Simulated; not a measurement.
# C2PtRb2, r2SCAN: a self-consistent calculation at fixed positions

Program: an electronic-structure code (development build), plane waves with its own PAW datasets. The cell matches entry 1526414 of the Crystallography Open Database, at 1.020 times its volume per atom.

## Input

Lengths are in Å, energies in eV and positions fractional. Keys for the starting density, mixing and convergence are left out.

```yaml
crystal:
  lattice:
    - [5.405019, 0.0, 0.0]
    - [-2.702509, 4.680886, 0.0]
    - [0.0, 0.0, 5.259745]
  atoms:
    - { symbol: C, position: [0.0, 0.0, 0.3794] }
    - { symbol: C, position: [0.0, 0.0, 0.6206] }
    - { symbol: Pt, position: [0.0, 0.0, 0.0] }
    - { symbol: Rb, position: [0.3333, 0.6667, 0.2758] }
    - { symbol: Rb, position: [0.6667, 0.3333, 0.7242] }
kpoints:
  mp_grid: { grid: [4, 4, 4], shift: [0.0, 0.0, 0.0] }
magnetization:
  spin_polarized: false
scf:
  occupations: { method: fermi_dirac, width: 0.1121 }
  lower_state_search: "off"
hamiltonian:
  pseudopotentials: { kind: paw }
  xc: r2scan
basis:
  ecutwfc: 500
```

## Result

- Free energy: -19596.8805 eV per cell, -3919.3761 eV per atom (its zero depends on the PAW datasets)
- Energy extrapolated to zero smearing: -19596.8798 eV per cell
- Valence electrons: 44
- k-points at the start of the run: 24
- Spin: not polarised

Electrons near each atom are the smooth valence density's integral over a sphere (radii in Å: C 1.06, Pt 1.40, Rb 1.40). The spheres may overlap, only waves up to 11 Å⁻¹ are summed, and the values aren't ionic charges.

| Atom | Electrons |
|---|---|
| C 1 | 4.31 |
| C 2 | 4.31 |
| Pt 3 | 17.27 |
| Rb 4 | 7.47 |
| Rb 5 | 7.47 |

Long-wave Fourier components of the smooth valence density, as its integral over the cell times exp(-iG·r), in electrons:

| h k l | d, Å | Re | Im |
|---|---|---|---|
| 0 0 1 | 5.260 | 8.17 | 0.00 |
| 0 1 0 | 4.681 | 15.0 | 0.00 |
| 1 0 0 | 4.681 | 15.0 | 0.00 |
| 1 -1 0 | 4.681 | 15.0 | 0.00 |
| 0 1 1 | 3.497 | 17.7 | 0.00 |
| 0 1 -1 | 3.497 | 0.69 | 0.00 |
| 1 0 1 | 3.497 | 0.69 | 0.00 |
| 1 0 -1 | 3.497 | 17.7 | 0.00 |
| 1 -1 1 | 3.497 | 17.7 | 0.00 |
| 1 -1 -1 | 3.497 | 0.69 | 0.00 |
| 1 1 0 | 2.703 | 20.9 | 0.00 |
| 1 -2 0 | 2.703 | 20.9 | 0.00 |
| 2 -1 0 | 2.703 | 20.9 | 0.00 |
| 0 0 2 | 2.630 | 3.34 | 0.00 |

This state isn't known to be the ground state.
